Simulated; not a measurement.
# Ag3Ge3Li3, PBE: a self-consistent calculation at fixed positions

Program: an electronic-structure code (development build), plane waves with its own PAW datasets. The cell is a known structure type with other elements put in, at an estimated volume. It was generated, and needn't be a real material.

## Input

Lengths are in Å, energies in eV and positions fractional. Keys for the starting density, mixing and convergence are left out.

```yaml
crystal:
  lattice:
    - [3.31271, 5.73778, 0.0]
    - [-3.31271, 5.73778, 0.0]
    - [0.0, 0.0, 3.907318]
  atoms:
    - { symbol: Ag, position: [0.2498, 0.7502, 0.5] }
    - { symbol: Ag, position: [0.7502, 0.0, 0.5] }
    - { symbol: Ag, position: [0.0, 0.2498, 0.5] }
    - { symbol: Ge, position: [0.0, 0.0, 0.0] }
    - { symbol: Ge, position: [0.3333, 0.3334, 0.5] }
    - { symbol: Ge, position: [0.6667, 0.6666, 0.5] }
    - { symbol: Li, position: [0.5825, 0.4175, 0.0] }
    - { symbol: Li, position: [0.4175, 0.0, 0.0] }
    - { symbol: Li, position: [0.0, 0.5825, 0.0] }
kpoints:
  mp_grid: { grid: [3, 3, 5], shift: [0.0, 0.0, 0.5] }
magnetization:
  spin_polarized: false
scf:
  occupations: { method: fermi_dirac }
  lower_state_search: "off"
hamiltonian:
  pseudopotentials: { kind: paw }
  xc: pbe
basis:
  ecutwfc: 420
```

## Result

- Free energy: -36271.1928 eV per cell, -4030.1325 eV per atom (its zero depends on the PAW datasets)
- Energy extrapolated to zero smearing: -36271.1291 eV per cell
- Valence electrons: 108
- k-points at the start of the run: 12
- Spin: not polarised

Electrons near each atom are the smooth valence density's integral over a sphere (radii in Å: Ag 1.40, Ge 1.40, Li 1.40). The spheres may overlap, only waves up to 11 Å⁻¹ are summed, and the values aren't ionic charges.

| Atom | Electrons |
|---|---|
| Ag 1 | 18.32 |
| Ag 2 | 18.32 |
| Ag 3 | 18.32 |
| Ge 4 | 13.17 |
| Ge 5 | 12.98 |
| Ge 6 | 12.98 |
| Li 7 | 2.69 |
| Li 8 | 2.69 |
| Li 9 | 2.69 |

Long-wave Fourier components of the smooth valence density, as its integral over the cell times exp(-iG·r), in electrons:

| h k l | d, Å | Re | Im |
|---|---|---|---|
| 0 1 0 | 5.738 | 14.9 | 0.00 |
| 1 1 0 | 5.738 | 14.9 | 0.00 |
| 1 0 0 | 5.738 | 14.9 | 0.00 |
| 0 0 1 | 3.907 | -48.7 | 0.00 |
| 1 2 0 | 3.313 | 14.7 | 23.3 |
| 1 -1 0 | 3.313 | 14.7 | 23.3 |
| 2 1 0 | 3.313 | 14.7 | -23.3 |
| 0 1 1 | 3.230 | 5.41 | 0.00 |
| 0 1 -1 | 3.230 | 5.41 | 0.00 |
| 1 0 1 | 3.230 | 5.40 | 0.00 |
| 1 0 -1 | 3.230 | 5.40 | 0.00 |
| 1 1 1 | 3.230 | 5.40 | 0.00 |
| 1 1 -1 | 3.230 | 5.40 | 0.00 |
| 0 2 0 | 2.869 | -8.56 | 0.00 |

This state isn't known to be the ground state.
